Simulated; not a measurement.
# O2Cl2Ti2, PBE: a self-consistent calculation at fixed positions

Program: an electronic-structure code (development build), plane waves with its own PAW datasets. The cell is strained, with displaced atoms. It was generated, and needn't be a real material.

## Input

Lengths are in Å, energies in eV and positions fractional. Keys for the starting density, mixing and convergence are left out.

```yaml
crystal:
  lattice:
    - [3.763518, 0.007252, 5.2e-05]
    - [0.006438, 3.273823, 0.017465]
    - [0.000109, 0.041804, 8.029338]
  atoms:
    - { symbol: O, position: [0.717974, 0.760663, 0.946435] }
    - { symbol: O, position: [0.261472, 0.204675, 0.054218] }
    - { symbol: Cl, position: [0.218599, 0.277345, 0.652802] }
    - { symbol: Cl, position: [0.735887, 0.729207, 0.313533] }
    - { symbol: Ti, position: [0.253435, 0.691903, 0.88068] }
    - { symbol: Ti, position: [0.682162, 0.325222, 0.111141] }
kpoints:
  mp_grid: { grid: [5, 6, 3], shift: [0.5, 0.5, 0.0] }
magnetization:
  spin_polarized: false
scf:
  occupations: { method: fermi_dirac, width: 0.0279 }
  lower_state_search: "off"
hamiltonian:
  pseudopotentials: { kind: paw }
  xc: pbe
basis:
  ecutwfc: 420
```

## Result

- Free energy: -8300.6322 eV per cell, -1383.4387 eV per atom (its zero depends on the PAW datasets)
- Energy extrapolated to zero smearing: -8300.6277 eV per cell
- Valence electrons: 50
- k-points at the start of the run: 45
- Spin: not polarised

Electrons near each atom are the smooth valence density's integral over a sphere (radii in Å: O 0.95, Cl 1.28, Ti 1.40). The spheres may overlap, only waves up to 11 Å⁻¹ are summed, and the values aren't ionic charges.

| Atom | Electrons |
|---|---|
| O 1 | 5.82 |
| O 2 | 5.84 |
| Cl 3 | 6.26 |
| Cl 4 | 6.37 |
| Ti 5 | 11.52 |
| Ti 6 | 12.23 |

Long-wave Fourier components of the smooth valence density, as its integral over the cell times exp(-iG·r), in electrons:

| h k l | d, Å | Re | Im |
|---|---|---|---|
| 0 0 1 | 8.029 | 21.1 | -0.22 |
| 0 0 2 | 4.014 | 5.16 | -1.05 |
| 1 0 0 | 3.764 | -4.59 | -0.79 |
| 1 0 -1 | 3.408 | -18.2 | -2.43 |
| 1 0 1 | 3.408 | 9.75 | 3.18 |
| 0 1 0 | 3.274 | -5.90 | 0.54 |
| 0 1 1 | 3.043 | -8.07 | 0.83 |
| 0 1 -1 | 3.020 | 3.08 | 0.85 |
| 1 0 -2 | 2.746 | -4.15 | -2.10 |
| 1 0 2 | 2.746 | 1.23 | 0.99 |
| 0 0 3 | 2.676 | 2.49 | 1.26 |
| 0 1 2 | 2.550 | -19.9 | -1.10 |
| 0 1 -2 | 2.524 | 21.2 | -1.55 |
| 1 1 0 | 2.475 | -0.66 | -0.18 |

This state isn't known to be the ground state.
